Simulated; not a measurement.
# B8Mo2Th2, r2SCAN: a self-consistent calculation at fixed positions

Program: an electronic-structure code (development build), plane waves with its own PAW datasets. The cell is strained, with displaced atoms. It was generated, and needn't be a real material.

## Input

Lengths are in Å, energies in eV and positions fractional. Keys for the starting density, mixing and convergence are left out.

```yaml
crystal:
  lattice:
    - [3.708613, 4.571124, -0.058728]
    - [3.90146, -4.720501, 0.161301]
    - [-0.051705, 0.085911, -3.85393]
  atoms:
    - { symbol: B, position: [0.389581, 0.368222, 0.515365] }
    - { symbol: B, position: [0.608538, 0.617371, 0.503074] }
    - { symbol: Mo, position: [0.167677, 0.175114, 0.992416] }
    - { symbol: Mo, position: [0.822819, 0.818466, 0.999983] }
    - { symbol: B, position: [0.095945, 0.910982, 0.493689] }
    - { symbol: B, position: [0.907848, 0.106023, 0.483053] }
    - { symbol: B, position: [0.376858, 0.070784, 0.504627] }
    - { symbol: B, position: [0.604888, 0.916257, 0.508499] }
    - { symbol: B, position: [0.087661, 0.414117, 0.515292] }
    - { symbol: B, position: [0.926637, 0.630901, 0.45223] }
    - { symbol: Th, position: [0.294776, 0.688508, 0.982384] }
    - { symbol: Th, position: [0.686641, 0.287223, 0.015411] }
kpoints:
  mp_grid: { grid: [3, 3, 5], shift: [0.5, 0.0, 0.5] }
magnetization:
  spin_polarized: false
scf:
  occupations: { method: fermi_dirac }
  lower_state_search: "off"
hamiltonian:
  pseudopotentials: { kind: paw }
  xc: r2scan
basis:
  ecutwfc: 500
```

## Result

- Free energy: -37681.9431 eV per cell, -3140.1619 eV per atom (its zero depends on the PAW datasets)
- Energy extrapolated to zero smearing: -37681.8643 eV per cell
- Valence electrons: 76
- k-points at the start of the run: 23
- Spin: not polarised

Electrons near each atom are the smooth valence density's integral over a sphere (radii in Å: B 1.15, Mo 1.40, Th 1.40). The spheres may overlap, only waves up to 11 Å⁻¹ are summed, and the values aren't ionic charges.

| Atom | Electrons |
|---|---|
| B 1 | 3.22 |
| B 2 | 3.17 |
| Mo 3 | 12.94 |
| Mo 4 | 12.93 |
| B 5 | 3.31 |
| B 6 | 3.12 |
| B 7 | 3.26 |
| B 8 | 3.11 |
| B 9 | 3.08 |
| B 10 | 3.19 |
| Th 11 | 8.78 |
| Th 12 | 8.75 |

Long-wave Fourier components of the smooth valence density, as its integral over the cell times exp(-iG·r), in electrons:

| h k l | d, Å | Re | Im |
|---|---|---|---|
| 0 1 0 | 5.998 | 6.09 | 0.15 |
| 1 0 0 | 5.771 | 6.12 | -0.51 |
| 1 -1 0 | 4.639 | 12.6 | 0.12 |
| 0 0 1 | 3.850 | 15.8 | 0.26 |
| 1 1 0 | 3.802 | -3.04 | 1.12 |
| 0 1 -1 | 3.315 | 3.94 | -0.34 |
| 1 0 1 | 3.216 | 6.03 | -0.10 |
| 1 0 -1 | 3.190 | 2.77 | 0.93 |
| 0 1 1 | 3.170 | 3.71 | -0.15 |
| 1 -1 1 | 3.031 | 6.63 | 0.92 |
| 0 2 0 | 2.999 | -12.5 | -1.51 |
| 1 -2 0 | 2.905 | 8.87 | -0.74 |
| 1 -1 -1 | 2.899 | 8.51 | 0.00 |
| 2 0 0 | 2.885 | -10.3 | -1.22 |

This state isn't known to be the ground state.
